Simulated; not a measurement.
# Bi6Cl2O8, PBE: a self-consistent calculation at fixed positions

Program: an electronic-structure code (development build), plane waves with its own PAW datasets. The cell is strained, with displaced atoms. It was generated, and needn't be a real material.

## Input

Lengths are in Å, energies in eV and positions fractional. Keys for the starting density, mixing and convergence are left out.

```yaml
crystal:
  lattice:
    - [-0.077194, 5.709892, 0.075305]
    - [5.660278, -0.077847, 0.009161]
    - [-2.638371, 2.766714, -9.145022]
  atoms:
    - { symbol: Bi, position: [0.705725, 0.222038, 0.023009] }
    - { symbol: Bi, position: [0.275446, 0.743199, 0.990771] }
    - { symbol: Bi, position: [0.336066, 0.051637, 0.714327] }
    - { symbol: Bi, position: [0.05106, 0.437492, 0.319719] }
    - { symbol: Bi, position: [0.661131, 0.946622, 0.301291] }
    - { symbol: Bi, position: [0.918283, 0.55111, 0.710006] }
    - { symbol: Cl, position: [0.515219, 0.520699, 0.496404] }
    - { symbol: Cl, position: [0.034119, 0.993385, 0.495361] }
    - { symbol: O, position: [0.141179, 0.403965, 0.804173] }
    - { symbol: O, position: [0.936346, 0.122704, 0.198219] }
    - { symbol: O, position: [0.885592, 0.614922, 0.199928] }
    - { symbol: O, position: [0.056764, 0.88302, 0.819752] }
    - { symbol: O, position: [0.64357, 0.518483, 0.875658] }
    - { symbol: O, position: [0.513847, 0.998214, 0.141279] }
    - { symbol: O, position: [0.366046, 0.484046, 0.135198] }
    - { symbol: O, position: [0.488637, 0.038422, 0.8693] }
kpoints:
  mp_grid: { grid: [4, 4, 2], shift: [0.0, 0.0, 0.5] }
magnetization:
  spin_polarized: false
scf:
  occupations: { method: fermi_dirac }
  lower_state_search: "off"
hamiltonian:
  pseudopotentials: { kind: paw }
  xc: pbe
basis:
  ecutwfc: 420
```

## Result

- Free energy: -81076.0142 eV per cell, -5067.2509 eV per atom (its zero depends on the PAW datasets)
- Energy extrapolated to zero smearing: -81076.0142 eV per cell
- Valence electrons: 152
- k-points at the start of the run: 16
- Spin: not polarised

Electrons near each atom are the smooth valence density's integral over a sphere (radii in Å: Bi 1.40, Cl 1.28, O 0.95). The spheres may overlap, only waves up to 11 Å⁻¹ are summed, and the values aren't ionic charges.

| Atom | Electrons |
|---|---|
| Bi 1 | 12.73 |
| Bi 2 | 12.49 |
| Bi 3 | 13.05 |
| Bi 4 | 12.80 |
| Bi 5 | 12.95 |
| Bi 6 | 13.00 |
| Cl 7 | 6.20 |
| Cl 8 | 6.20 |
| O 9 | 5.69 |
| O 10 | 5.75 |
| O 11 | 5.65 |
| O 12 | 5.72 |
| O 13 | 5.67 |
| O 14 | 5.74 |
| O 15 | 5.58 |
| O 16 | 5.73 |

Long-wave Fourier components of the smooth valence density, as its integral over the cell times exp(-iG·r), in electrons:

| h k l | d, Å | Re | Im |
|---|---|---|---|
| 0 0 1 | 9.176 | 21.4 | -1.12 |
| 1 0 0 | 5.491 | 3.66 | 0.86 |
| 0 1 0 | 5.441 | 0.98 | -0.34 |
| 1 0 1 | 5.409 | 3.65 | -0.58 |
| 0 1 -1 | 5.372 | 5.66 | 0.92 |
| 0 0 2 | 4.588 | -21.4 | 4.82 |
| 1 0 -1 | 4.230 | -29.9 | -0.38 |
| 0 1 1 | 4.202 | -0.39 | -1.81 |
| 1 0 2 | 4.118 | -20.2 | 1.44 |
| 0 1 -2 | 4.107 | 3.40 | 2.68 |
| 1 -1 1 | 4.072 | 14.2 | 0.41 |
| 1 1 0 | 3.965 | -11.8 | 0.95 |
| 1 -1 0 | 3.772 | -27.1 | -1.96 |
| 1 -1 2 | 3.674 | -6.13 | 1.93 |

This state isn't known to be the ground state.
